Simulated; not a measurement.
# NaF4, r2SCAN: a self-consistent calculation at fixed positions

Program: an electronic-structure code (development build), plane waves with its own PAW datasets. The system is an isolated atom, molecule or cluster in a periodic box.

## Input

Lengths are in Å, energies in eV and positions fractional. Keys for the starting density, mixing and convergence are left out.

```yaml
crystal:
  lattice:
    - [14.518459, 0.0, 0.0]
    - [0.0, 14.518459, 0.0]
    - [0.0, 0.0, 14.518459]
  atoms:
    - { symbol: Na, position: [0.5, 0.5, 0.5] }
    - { symbol: F, position: [0.59099937, 0.59099937, 0.59099937] }
    - { symbol: F, position: [0.59099937, 0.40900063, 0.40900063] }
    - { symbol: F, position: [0.40900063, 0.59099937, 0.40900063] }
    - { symbol: F, position: [0.40900063, 0.40900063, 0.59099937] }
kpoints:
  mp_grid: { grid: [1, 1, 1], shift: [0.0, 0.0, 0.0] }
magnetization:
  spin_polarized: false
scf:
  occupations: { method: fermi_dirac }
  lower_state_search: "off"
hamiltonian:
  pseudopotentials: { kind: paw }
  xc: r2scan
total_charge: 1
basis:
  ecutwfc: 500
```

## Result

- Free energy: -4703.8125 eV per cell, -940.7625 eV per atom (its zero depends on the PAW datasets)
- Energy extrapolated to zero smearing: -4703.2979 eV per cell
- Valence electrons: 36
- k-points at the start of the run: 1
- Spin: not polarised

Electrons near each atom are the smooth valence density's integral over a sphere (radii in Å: Na 1.40, F 0.96). The spheres may overlap, only waves up to 11 Å⁻¹ are summed, and the values aren't ionic charges.

| Atom | Electrons |
|---|---|
| Na 1 | 8.24 |
| F 2 | 6.26 |
| F 3 | 6.26 |
| F 4 | 6.26 |
| F 5 | 6.26 |

Long-wave Fourier components of the smooth valence density, as its integral over the cell times exp(-iG·r), in electrons:

| h k l | d, Å | Re | Im |
|---|---|---|---|
| 0 0 1 | 14.518 | -31.2 | 0.00 |
| 0 1 0 | 14.518 | -31.2 | 0.00 |
| 1 0 0 | 14.518 | -31.2 | 0.00 |
| 0 1 1 | 10.266 | 27.3 | 0.00 |
| 0 1 -1 | 10.266 | 27.3 | 0.00 |
| 1 0 1 | 10.266 | 27.3 | 0.00 |
| 1 0 -1 | 10.266 | 27.3 | 0.00 |
| 1 1 0 | 10.266 | 27.3 | 0.00 |
| 1 -1 0 | 10.266 | 27.3 | 0.00 |
| 1 1 1 | 8.382 | -23.9 | -4.22 |
| 1 1 -1 | 8.382 | -23.9 | 4.22 |
| 1 -1 1 | 8.382 | -23.9 | 4.22 |
| 1 -1 -1 | 8.382 | -23.9 | -4.22 |
| 0 0 2 | 7.259 | 18.9 | 0.00 |

This state isn't known to be the ground state.
